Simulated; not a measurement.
# Mn2Cr4S8, PBE: a self-consistent calculation at fixed positions

Program: an electronic-structure code (development build), plane waves with its own PAW datasets. The cell is disordered. It was generated, and needn't be a real material.

## Input

Lengths are in Å, energies in eV and positions fractional. Keys for the starting density, mixing and convergence are left out.

```yaml
crystal:
  lattice:
    - [6.348246, 0.147972, -0.480084]
    - [-0.061194, 7.733536, 0.867656]
    - [-0.729176, -0.772311, 5.788114]
  atoms:
    - { symbol: Mn, position: [0.464373, 0.659556, 0.254214] }
    - { symbol: Mn, position: [0.069995, 0.802193, 0.934124] }
    - { symbol: Cr, position: [0.683255, 0.575174, 0.858501] }
    - { symbol: Cr, position: [0.192172, 0.431188, 0.870648] }
    - { symbol: Cr, position: [0.982484, 0.532005, 0.365182] }
    - { symbol: Cr, position: [0.645195, 0.922055, 0.641859] }
    - { symbol: S, position: [0.815003, 0.873204, 0.250535] }
    - { symbol: S, position: [0.454559, 0.97427, 0.023847] }
    - { symbol: S, position: [0.166562, 0.121338, 0.236031] }
    - { symbol: S, position: [0.434853, 0.369365, 0.516354] }
    - { symbol: S, position: [0.645887, 0.226048, 0.891024] }
    - { symbol: S, position: [0.676179, 0.176355, 0.32332] }
    - { symbol: S, position: [0.025931, 0.102218, 0.618408] }
    - { symbol: S, position: [0.215332, 0.828135, 0.52406] }
kpoints:
  mp_grid: { grid: [3, 3, 3], shift: [0.5, 0.5, 0.0] }
magnetization:
  spin_polarized: false
scf:
  occupations: { method: fermi_dirac }
  lower_state_search: "off"
hamiltonian:
  pseudopotentials: { kind: paw }
  xc: pbe
basis:
  ecutwfc: 420
```

## Result

- Free energy: -28504.4945 eV per cell, -2036.0353 eV per atom (its zero depends on the PAW datasets)
- Energy extrapolated to zero smearing: -28503.9443 eV per cell
- Valence electrons: 134
- k-points at the start of the run: 14
- Spin: not polarised

Electrons near each atom are the smooth valence density's integral over a sphere (radii in Å: Mn 1.40, Cr 1.40, S 1.32). The spheres may overlap, only waves up to 11 Å⁻¹ are summed, and the values aren't ionic charges.

| Atom | Electrons |
|---|---|
| Mn 1 | 13.89 |
| Mn 2 | 13.88 |
| Cr 3 | 12.68 |
| Cr 4 | 12.59 |
| Cr 5 | 12.58 |
| Cr 6 | 12.78 |
| S 7 | 5.10 |
| S 8 | 5.11 |
| S 9 | 4.99 |
| S 10 | 5.04 |
| S 11 | 5.08 |
| S 12 | 5.09 |
| S 13 | 5.03 |
| S 14 | 5.07 |

Long-wave Fourier components of the smooth valence density, as the integral over the cell of the density times exp(-iG·r), in electrons:

| h k l | d, Å | Re | Im |
|---|---|---|---|
| 0 1 0 | 7.781 | -8.73 | 23.0 |
| 1 0 0 | 6.239 | -0.89 | 1.78 |
| 0 0 1 | 5.764 | 6.01 | 3.86 |
| 1 1 0 | 4.874 | -5.62 | 6.83 |
| 1 -1 0 | 4.860 | 0.04 | 6.77 |
| 1 0 -1 | 4.733 | 7.14 | -8.11 |
| 0 1 -1 | 4.674 | -9.95 | 2.19 |
| 0 1 1 | 4.590 | -2.69 | 9.40 |
| 1 1 -1 | 4.076 | 15.7 | 7.37 |
| 1 -1 -1 | 4.013 | 1.95 | -17.6 |
| 0 2 0 | 3.890 | 11.3 | 0.77 |
| 1 0 1 | 3.865 | -1.77 | -4.78 |
| 1 -1 1 | 3.476 | 8.52 | -5.59 |
| 1 1 1 | 3.446 | -2.62 | -4.71 |

This state isn't known to be the ground state. Spin polarisation was switched off, and a magnetic state may lie much lower.
